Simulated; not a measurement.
# Hf4, a composed functional: a self-consistent calculation at fixed positions

Program: an electronic-structure code (development build), plane waves with its own PAW datasets. The cell is strained, with displaced atoms. It was generated, and needn't be a real material.

## Input

Lengths are in Å, energies in eV and positions fractional. Keys for the starting density, mixing and convergence are left out.

```yaml
crystal:
  lattice:
    - [-2.151444, 0.028445, 2.258163]
    - [2.150906, -4.416736, 2.200735]
    - [2.01771, 4.34043, 2.181318]
  atoms:
    - { symbol: Hf, position: [0.944589, 0.021015, 0.990594] }
    - { symbol: Hf, position: [0.033067, 0.467198, 0.44347] }
    - { symbol: Hf, position: [0.53229, 0.033023, 0.491959] }
    - { symbol: Hf, position: [0.548157, 0.525058, 0.048943] }
kpoints:
  mp_grid: { grid: [4, 2, 2], shift: [0, 0, 0] }
magnetization:
  spin_polarized: false
scf:
  occupations: { method: fermi_dirac }
hamiltonian:
  pseudopotentials: { kind: paw }
  xc: { preset: r2scan0, exx: 0.396 }
basis:
  ecutwfc: 500
```

## Result

The hybrid ran on the mesh above. Its free energy and density were then corrected to a 6×4×4 mesh, by adding the change that an r2SCAN run showed between the two meshes.

- Free energy: -62902.1423 eV per cell, -15725.5356 eV per atom (its zero depends on the PAW datasets)
- Valence electrons: 104
- k-points at the start of the run: 12
- Spin: not polarised

Electrons near each atom are the smooth valence density's integral over a sphere (radii in Å: Hf 1.40). The spheres may overlap, only waves up to 11 Å⁻¹ are summed, and the values aren't ionic charges.

| Atom | Electrons |
|---|---|
| Hf 1 | 24.15 |
| Hf 2 | 24.29 |
| Hf 3 | 24.14 |
| Hf 4 | 24.22 |

Long-wave Fourier components of the smooth valence density, as its integral over the cell times exp(-iG·r), in electrons:

| h k l | d, Å | Re | Im |
|---|---|---|---|
| 0 1 0 | 5.032 | 0.03 | -8.62 |
| 0 0 1 | 4.913 | 0.31 | -14.2 |
| 0 1 -1 | 4.377 | 0.33 | -4.96 |
| 1 0 0 | 3.115 | -0.29 | 11.3 |
| 0 1 1 | 3.020 | -0.63 | 18.5 |
| 1 0 1 | 2.693 | 1.61 | 10.6 |
| 1 1 0 | 2.685 | -0.69 | 2.61 |
| 0 2 -1 | 2.654 | 0.91 | 1.16 |
| 1 -1 0 | 2.613 | -0.63 | 11.3 |
| 0 1 -2 | 2.601 | 2.33 | -7.98 |
| 1 0 -1 | 2.572 | 1.18 | 8.78 |
| 1 -1 1 | 2.561 | 57.8 | 1.13 |
| 0 2 0 | 2.516 | 56.9 | -8.69 |
| 1 1 -1 | 2.515 | 57.8 | -12.0 |

This state isn't known to be the ground state.
